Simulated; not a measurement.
# In4Se4, PBE: a self-consistent calculation at fixed positions

Program: an electronic-structure code (development build), plane waves with its own PAW datasets. The cell is a known structure type with other elements put in, then strained and with its atoms displaced. It was generated, and needn't be a real material.

## Input

Lengths are in Å, energies in eV and positions fractional. Keys for the starting density, mixing and convergence are left out.

```yaml
crystal:
  lattice:
    - [4.836602, 0.004489, 0.01372]
    - [0.010753, 11.122696, 0.191027]
    - [0.012167, 0.070724, 4.138792]
  atoms:
    - { symbol: In, position: [0.068852, 0.11742, 0.952209] }
    - { symbol: In, position: [0.925173, 0.898742, 0.019007] }
    - { symbol: In, position: [0.590193, 0.368818, 0.531174] }
    - { symbol: In, position: [0.412816, 0.598267, 0.510132] }
    - { symbol: Se, position: [0.902434, 0.36332, 0.087451] }
    - { symbol: Se, position: [0.019335, 0.681358, 0.020156] }
    - { symbol: Se, position: [0.489564, 0.176415, 0.435953] }
    - { symbol: Se, position: [0.470596, 0.854091, 0.471725] }
kpoints:
  mp_grid: { grid: [4, 2, 4], shift: [0.0, 0.5, 0.5] }
magnetization:
  spin_polarized: false
scf:
  occupations: { method: methfessel_paxton, width: 0.0174 }
  lower_state_search: "off"
hamiltonian:
  pseudopotentials: { kind: paw }
  xc: pbe
basis:
  ecutwfc: 420
```

## Result

- Free energy: -44268.4080 eV per cell, -5533.5510 eV per atom (its zero depends on the PAW datasets)
- Energy extrapolated to zero smearing: -44268.4080 eV per cell
- Valence electrons: 116
- k-points at the start of the run: 16
- Spin: not polarised

Electrons near each atom are the smooth valence density's integral over a sphere (radii in Å: In 1.40, Se 1.40). The spheres may overlap, only waves up to 11 Å⁻¹ are summed, and the values aren't ionic charges.

| Atom | Electrons |
|---|---|
| In 1 | 11.35 |
| In 2 | 11.47 |
| In 3 | 11.81 |
| In 4 | 11.30 |
| Se 5 | 15.09 |
| Se 6 | 14.98 |
| Se 7 | 15.15 |
| Se 8 | 14.84 |

Long-wave Fourier components of the smooth valence density, as its integral over the cell times exp(-iG·r), in electrons:

| h k l | d, Å | Re | Im |
|---|---|---|---|
| 0 1 0 | 11.118 | 0.35 | -2.05 |
| 0 2 0 | 5.559 | -16.6 | 5.80 |
| 1 0 0 | 4.837 | -1.36 | 3.31 |
| 1 1 0 | 4.438 | 9.29 | 0.63 |
| 1 -1 0 | 4.432 | -10.2 | -10.7 |
| 0 0 1 | 4.137 | -1.03 | -11.6 |
| 0 1 1 | 3.921 | -0.47 | 5.45 |
| 0 1 -1 | 3.834 | 4.95 | 3.67 |
| 0 3 0 | 3.706 | -0.05 | 1.21 |
| 1 2 0 | 3.652 | -20.6 | -2.05 |
| 1 -2 0 | 3.646 | 25.1 | 2.02 |
| 0 2 1 | 3.375 | 7.10 | 3.48 |
| 0 2 -1 | 3.266 | -3.94 | -6.86 |
| 1 0 1 | 3.153 | 70.5 | 6.87 |

This state isn't known to be the ground state.
